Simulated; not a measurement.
# Ca2CuWO6, HSE06: a self-consistent calculation at fixed positions

Program: an electronic-structure code (development build), plane waves with its own PAW datasets. The cell is a known structure type with other elements put in, at an estimated volume. It was generated, and needn't be a real material.

## Input

Lengths are in Å, energies in eV and positions fractional. Keys for the starting density, mixing and convergence are left out.

```yaml
crystal:
  lattice:
    - [0.0, 5.245903, 0.0]
    - [5.245903, 0.0, 0.0]
    - [2.622952, 2.622952, -4.071133]
  atoms:
    - { symbol: Ca, position: [0.75, 0.25, 0.5] }
    - { symbol: Ca, position: [0.25, 0.75, 0.5] }
    - { symbol: Cu, position: [0.0, 0.0, 0.0] }
    - { symbol: W, position: [0.5, 0.5, 0.0] }
    - { symbol: O, position: [0.238, 0.272, 0.0] }
    - { symbol: O, position: [0.272, 0.762, 0.0] }
    - { symbol: O, position: [0.762, 0.728, 0.0] }
    - { symbol: O, position: [0.728, 0.238, 0.0] }
    - { symbol: O, position: [0.28, 0.28, 0.44] }
    - { symbol: O, position: [0.72, 0.72, 0.56] }
kpoints:
  mp_grid: { grid: [2, 2, 3], shift: [0, 0, 0] }
magnetization:
  spin_polarized: false
scf:
  occupations: { method: fermi_dirac }
hamiltonian:
  pseudopotentials: { kind: paw }
  xc: hse06
basis:
  ecutwfc: 420
```

## Result

The hybrid ran on the mesh above. Its free energy and density were then corrected to a 4×4×5 mesh, by adding the change that a PBE run showed between the two meshes.

- Free energy: -24053.5850 eV per cell, -2405.3585 eV per atom (its zero depends on the PAW datasets)
- Valence electrons: 89
- k-points at the start of the run: 8
- Spin: not polarised

Electrons near each atom are the smooth valence density's integral over a sphere (radii in Å: Ca 1.40, Cu 1.40, W 1.40, O 0.95). The spheres may overlap, only waves up to 11 Å⁻¹ are summed, and the values aren't ionic charges.

| Atom | Electrons |
|---|---|
| Ca 1 | 8.33 |
| Ca 2 | 8.33 |
| Cu 3 | 19.50 |
| W 4 | 14.94 |
| O 5 | 5.89 |
| O 6 | 5.89 |
| O 7 | 5.89 |
| O 8 | 5.89 |
| O 9 | 5.89 |
| O 10 | 5.89 |

Long-wave Fourier components of the smooth valence density, as its integral over the cell times exp(-iG·r), in electrons:

| h k l | d, Å | Re | Im |
|---|---|---|---|
| 0 1 0 | 4.410 | 4.02 | 0.00 |
| 1 0 0 | 4.410 | 4.02 | 0.00 |
| 1 0 1 | 4.410 | 4.02 | 0.00 |
| 0 1 1 | 4.410 | 4.02 | 0.00 |
| 0 0 1 | 4.071 | 22.9 | 0.00 |
| 1 1 1 | 3.709 | 21.3 | 0.00 |
| 1 -1 0 | 3.709 | 21.3 | 0.00 |
| 1 1 0 | 2.742 | 22.4 | 0.00 |
| 1 1 2 | 2.742 | 22.4 | 0.00 |
| 1 -1 1 | 2.742 | 22.4 | 0.00 |
| 1 -1 -1 | 2.742 | 22.4 | 0.00 |
| 0 2 1 | 2.623 | 21.8 | 0.00 |
| 2 0 1 | 2.623 | 21.8 | 0.00 |
| 0 1 -1 | 2.411 | 11.2 | 0.00 |

This state isn't known to be the ground state.
